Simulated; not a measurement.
# Mn2Si2Li2, a composed functional: a self-consistent calculation at fixed positions

Program: an electronic-structure code (development build), plane waves with its own PAW datasets. The cell is a known structure type with other elements put in, at an estimated volume. It was generated, and needn't be a real material.

## Input

Lengths are in Å, energies in eV and positions fractional. Keys for the starting density, mixing and convergence are left out.

```yaml
crystal:
  lattice:
    - [4.097994, 0.0, 0.0]
    - [0.0, 4.097994, 0.0]
    - [0.0, 0.0, 5.906545]
  atoms:
    - { symbol: Mn, position: [0.0, 0.0, 0.0], spin: 4.5 }
    - { symbol: Mn, position: [0.5, 0.5, 0.0], spin: -4.5 }
    - { symbol: Si, position: [0.0, 0.5, 0.7638] }
    - { symbol: Si, position: [0.5, 0.0, 0.2362] }
    - { symbol: Li, position: [0.0, 0.0, 0.5] }
    - { symbol: Li, position: [0.5, 0.5, 0.5] }
kpoints:
  mp_grid: { grid: [3, 3, 2], shift: [0, 0, 0] }
magnetization:
  spin_polarized: true
scf:
  occupations: { method: fermi_dirac, width: 0.037 }
hamiltonian:
  pseudopotentials: { kind: paw }
  xc:
    exchange: pbe
    correlation: pbe
    exx: { coeff: 0.125, omega: 0.154 }
basis:
  ecutwfc: 420
```

## Result

The hybrid ran on the mesh above. Its free energy and density were then corrected to a 5×5×3 mesh, by adding the change that a PBE run showed between the two meshes.

- Free energy: -9477.9530 eV per cell, -1579.6588 eV per atom (its zero depends on the PAW datasets)
- Valence electrons: 44
- k-points at the start of the run: 6
- Spin: collinear
- Total spin moment of the cell: about 0.0 μB

Electrons near each atom are the smooth valence density's integral over a sphere (radii in Å: Mn 1.40, Si 1.40, Li 1.40). The spheres may overlap, only waves up to 11 Å⁻¹ are summed, and the values aren't ionic charges. The spin moments are the program's own, from other spheres that don't overlap.

| Atom | Electrons | Spin moment, μB |
|---|---|---|
| Mn 1 | 14.33 | 3.60 |
| Mn 2 | 14.33 | -3.60 |
| Si 3 | 3.49 | 0.00 |
| Si 4 | 3.49 | 0.00 |
| Li 5 | 2.88 | -0.05 |
| Li 6 | 2.88 | 0.05 |

Long-wave Fourier components of the smooth valence density, as its integral over the cell times exp(-iG·r), in electrons:

| h k l | d, Å | Re | Im |
|---|---|---|---|
| 0 0 1 | 5.907 | 22.3 | 0.00 |
| 0 1 1 | 3.367 | 0.00 | -2.91 |
| 0 1 -1 | 3.367 | 0.00 | 2.91 |
| 1 0 1 | 3.367 | 0.00 | 2.91 |
| 1 0 -1 | 3.367 | 0.00 | -2.91 |
| 0 0 2 | 2.953 | 22.0 | 0.00 |
| 1 1 0 | 2.898 | 21.8 | 0.00 |
| 1 -1 0 | 2.898 | 21.8 | 0.00 |
| 1 1 1 | 2.602 | 15.2 | 0.00 |
| 1 1 -1 | 2.602 | 15.2 | 0.00 |
| 1 -1 1 | 2.602 | 15.2 | 0.00 |
| 1 -1 -1 | 2.602 | 15.2 | 0.00 |
| 0 1 2 | 2.396 | 0.00 | -0.25 |
| 0 1 -2 | 2.396 | 0.00 | 0.25 |

This state isn't known to be the ground state.
